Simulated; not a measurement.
# Zn4F7, PBE: a self-consistent calculation at fixed positions

Program: an electronic-structure code (development build), plane waves with its own PAW datasets. The cell is a crystal's, with a point defect. It was generated, and needn't be a real material.

## Input

Lengths are in Å, energies in eV and positions fractional. Keys for the starting density, mixing and convergence are left out.

```yaml
crystal:
  lattice:
    - [4.841958, 0.06566, 0.036593]
    - [0.06566, 4.639759, -0.078868]
    - [0.048749, -0.105066, 6.338622]
  atoms:
    - { symbol: Zn, position: [0.004437, 0.994427, 0.99806] }
    - { symbol: Zn, position: [0.978289, 0.973551, 0.501085] }
    - { symbol: Zn, position: [0.513127, 0.505875, 0.26003] }
    - { symbol: Zn, position: [0.479973, 0.489022, 0.74203] }
    - { symbol: F, position: [0.303654, 0.327491, 0.979298] }
    - { symbol: F, position: [0.279645, 0.31838, 0.505719] }
    - { symbol: F, position: [0.208661, 0.791514, 0.748188] }
    - { symbol: F, position: [0.69131, 0.685971, 0.999235] }
    - { symbol: F, position: [0.717027, 0.750417, 0.504781] }
    - { symbol: F, position: [0.80576, 0.194444, 0.255628] }
    - { symbol: F, position: [0.798962, 0.156306, 0.749339] }
kpoints:
  mp_grid: { grid: [4, 4, 3], shift: [0.0, 0.5, 0.5] }
magnetization:
  spin_polarized: false
scf:
  occupations: { method: fermi_dirac }
  lower_state_search: "off"
hamiltonian:
  pseudopotentials: { kind: paw }
  xc: pbe
basis:
  ecutwfc: 420
```

## Result

- Free energy: -18936.3525 eV per cell, -1721.4866 eV per atom (its zero depends on the PAW datasets)
- Energy extrapolated to zero smearing: -18936.3295 eV per cell
- Valence electrons: 97
- k-points at the start of the run: 24
- Spin: not polarised

Electrons near each atom are the smooth valence density's integral over a sphere (radii in Å: Zn 1.40, F 0.96). The spheres may overlap, only waves up to 11 Å⁻¹ are summed, and the values aren't ionic charges.

| Atom | Electrons |
|---|---|
| Zn 1 | 11.24 |
| Zn 2 | 12.29 |
| Zn 3 | 11.18 |
| Zn 4 | 11.73 |
| F 5 | 6.72 |
| F 6 | 6.70 |
| F 7 | 6.75 |
| F 8 | 6.70 |
| F 9 | 6.83 |
| F 10 | 6.72 |
| F 11 | 6.74 |

Long-wave Fourier components of the smooth valence density, as its integral over the cell times exp(-iG·r), in electrons:

| h k l | d, Å | Re | Im |
|---|---|---|---|
| 0 0 1 | 6.335 | -1.57 | 8.23 |
| 1 0 0 | 4.840 | -1.13 | 6.45 |
| 0 1 0 | 4.636 | -0.86 | -2.61 |
| 1 0 1 | 3.876 | 7.65 | -0.50 |
| 1 0 -1 | 3.817 | -9.20 | -2.80 |
| 0 1 -1 | 3.803 | 3.17 | -3.89 |
| 0 1 1 | 3.683 | -6.36 | 1.21 |
| 1 1 0 | 3.396 | 33.4 | 7.37 |
| 1 -1 0 | 3.302 | 44.5 | 7.86 |
| 0 0 2 | 3.168 | 5.51 | 1.32 |
| 1 1 -1 | 3.010 | 6.10 | -8.86 |
| 1 1 1 | 2.976 | -3.37 | 0.14 |
| 1 -1 1 | 2.971 | 0.37 | -4.98 |
| 1 -1 -1 | 2.887 | -1.47 | 0.55 |

This state isn't known to be the ground state.
